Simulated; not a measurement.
# Zn2Te2I2Tm2O2, LDA: a self-consistent calculation at fixed positions

Program: an electronic-structure code (development build), plane waves with its own PAW datasets. The cell is a stack of two films. It was generated, and needn't be a real material.

## Input

Lengths are in Å, energies in eV and positions fractional. Keys for the starting density, mixing and convergence are left out.

```yaml
crystal:
  lattice:
    - [4.15555, 0.024492, 0.005151]
    - [1.069198, -3.823493, 0.019361]
    - [0.021509, -0.080883, 17.594208]
  atoms:
    - { symbol: Zn, position: [0.279753, 0.057217, 0.069777] }
    - { symbol: Zn, position: [0.506752, 0.406089, 0.295415] }
    - { symbol: Te, position: [0.49868, 0.48937, 0.141906] }
    - { symbol: Te, position: [0.828392, 0.786145, 0.350604] }
    - { symbol: I, position: [0.546582, 0.68894, 0.536193] }
    - { symbol: I, position: [0.974196, 0.263662, 0.868024] }
    - { symbol: Tm, position: [0.51565, 0.734909, 0.784544] }
    - { symbol: Tm, position: [0.025372, 0.235151, 0.623451] }
    - { symbol: O, position: [0.980053, 0.765753, 0.695665] }
    - { symbol: O, position: [0.462832, 0.216347, 0.720514] }
kpoints:
  mp_grid: { grid: [5, 5, 1], shift: [0.0, 0.0, 0.0] }
magnetization:
  spin_polarized: false
scf:
  occupations: { method: fermi_dirac }
  lower_state_search: "off"
hamiltonian:
  pseudopotentials: { kind: paw }
  xc: lda
basis:
  ecutwfc: 420
```

## Result

- Free energy: -61338.5290 eV per cell, -6133.8529 eV per atom (its zero depends on the PAW datasets)
- Energy extrapolated to zero smearing: -61338.0778 eV per cell
- Valence electrons: 148
- k-points at the start of the run: 13
- Spin: not polarised

Electrons near each atom are the smooth valence density's integral over a sphere (radii in Å: Zn 1.40, Te 1.40, I 1.40, Tm 1.40, O 0.95). The spheres may overlap, only waves up to 11 Å⁻¹ are summed, and the values aren't ionic charges.

| Atom | Electrons |
|---|---|
| Zn 1 | 11.09 |
| Zn 2 | 11.22 |
| Te 3 | 14.18 |
| Te 4 | 14.14 |
| I 5 | 15.20 |
| I 6 | 15.20 |
| Tm 7 | 20.94 |
| Tm 8 | 20.85 |
| O 9 | 5.49 |
| O 10 | 5.52 |

Long-wave Fourier components of the smooth valence density, as its integral over the cell times exp(-iG·r), in electrons:

| h k l | d, Å | Re | Im |
|---|---|---|---|
| 0 0 1 | 17.594 | -11.4 | 24.3 |
| 0 0 2 | 8.797 | -26.4 | -12.5 |
| 0 0 3 | 5.864 | -1.91 | -4.95 |
| 0 0 4 | 4.398 | -25.2 | -39.4 |
| 1 0 0 | 4.009 | -17.1 | 5.16 |
| 1 0 -1 | 3.909 | -9.87 | -29.7 |
| 1 0 1 | 3.908 | -3.75 | 1.27 |
| 0 1 0 | 3.830 | -11.9 | 0.99 |
| 0 1 1 | 3.749 | 6.75 | -2.23 |
| 0 1 -1 | 3.735 | -0.05 | -21.4 |
| 1 0 -2 | 3.648 | 33.3 | -9.75 |
| 1 0 2 | 3.648 | -7.46 | -4.43 |
| 0 1 2 | 3.523 | -7.44 | -5.23 |
| 0 0 5 | 3.519 | -8.88 | 11.8 |

This state isn't known to be the ground state.
